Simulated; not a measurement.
# S4Al2Cu2, PBEsol with spin-orbit coupling: a self-consistent calculation at fixed positions

Program: an electronic-structure code (development build), plane waves with its own PAW datasets. The cell matches entry 1542201 of the Crystallography Open Database, at 1.026 times its volume per atom.

## Input

Lengths are in Å, energies in eV and positions fractional. Keys for the starting density, mixing and convergence are left out.

```yaml
crystal:
  lattice:
    - [0.0, 5.357848, 0.0]
    - [5.357848, 0.0, 0.0]
    - [2.678924, 2.678924, -5.254968]
  atoms:
    - { symbol: S, position: [0.375, 0.395, 0.75] }
    - { symbol: S, position: [0.605, 0.125, 0.25] }
    - { symbol: S, position: [0.875, 0.855, 0.75] }
    - { symbol: S, position: [0.145, 0.625, 0.25] }
    - { symbol: Al, position: [0.5, 0.5, 0.0] }
    - { symbol: Al, position: [0.25, 0.75, 0.5] }
    - { symbol: Cu, position: [0.0, 0.0, 0.0], spin: 1, spin_axis: [0.41352, 0.41352, -0.81117] }
    - { symbol: Cu, position: [0.75, 0.25, 0.5], spin: 1, spin_axis: [0.41352, 0.41352, -0.81117] }
kpoints:
  mp_grid: { grid: [4, 4, 4], shift: [0.0, 0.0, 0.0] }
magnetization:
  noncollinear: true
  spin_orbit: true
scf:
  occupations: { method: fermi_dirac }
hamiltonian:
  pseudopotentials: { kind: paw_fr }
  xc: pbesol
basis:
  ecutwfc: 420
```

## Result

- Free energy: -17773.3389 eV per cell, -2221.6674 eV per atom (its zero depends on the PAW datasets)
- Energy extrapolated to zero smearing: -17773.3389 eV per cell
- Valence electrons: 68
- k-points at the start of the run: 36
- Spin: spinor wavefunctions, with every site's spin moment under 0.01 μB

Electrons near each atom are the smooth valence density's integral over a sphere (radii in Å: S 1.32, Al 1.40, Cu 1.40). The spheres may overlap, only waves up to 11 Å⁻¹ are summed, and the values aren't ionic charges.

| Atom | Electrons |
|---|---|
| S 1 | 5.52 |
| S 2 | 5.52 |
| S 3 | 5.52 |
| S 4 | 5.52 |
| Al 5 | 2.57 |
| Al 6 | 2.57 |
| Cu 7 | 18.61 |
| Cu 8 | 18.61 |

Long-wave Fourier components of the smooth valence density, as its integral over the cell times exp(-iG·r), in electrons:

| h k l | d, Å | Re | Im |
|---|---|---|---|
| 0 1 0 | 4.773 | 14.7 | -14.7 |
| 0 1 1 | 4.773 | 14.7 | 14.7 |
| 1 0 0 | 4.773 | 14.7 | 14.7 |
| 1 0 1 | 4.773 | 14.7 | -14.7 |
| 1 1 0 | 3.073 | 30.4 | 10.9 |
| 1 1 2 | 3.073 | 30.4 | -10.9 |
| 1 -1 1 | 3.073 | 30.4 | 10.9 |
| 1 -1 -1 | 3.073 | 30.4 | -10.9 |
| 0 1 2 | 2.932 | 14.5 | -14.5 |
| 0 1 -1 | 2.932 | 14.5 | 14.5 |
| 1 0 2 | 2.932 | 14.5 | 14.5 |
| 1 0 -1 | 2.932 | 14.5 | -14.5 |
| 0 2 1 | 2.679 | 19.9 | 0.00 |
| 2 0 1 | 2.679 | 19.9 | 0.00 |

This state isn't known to be the ground state.
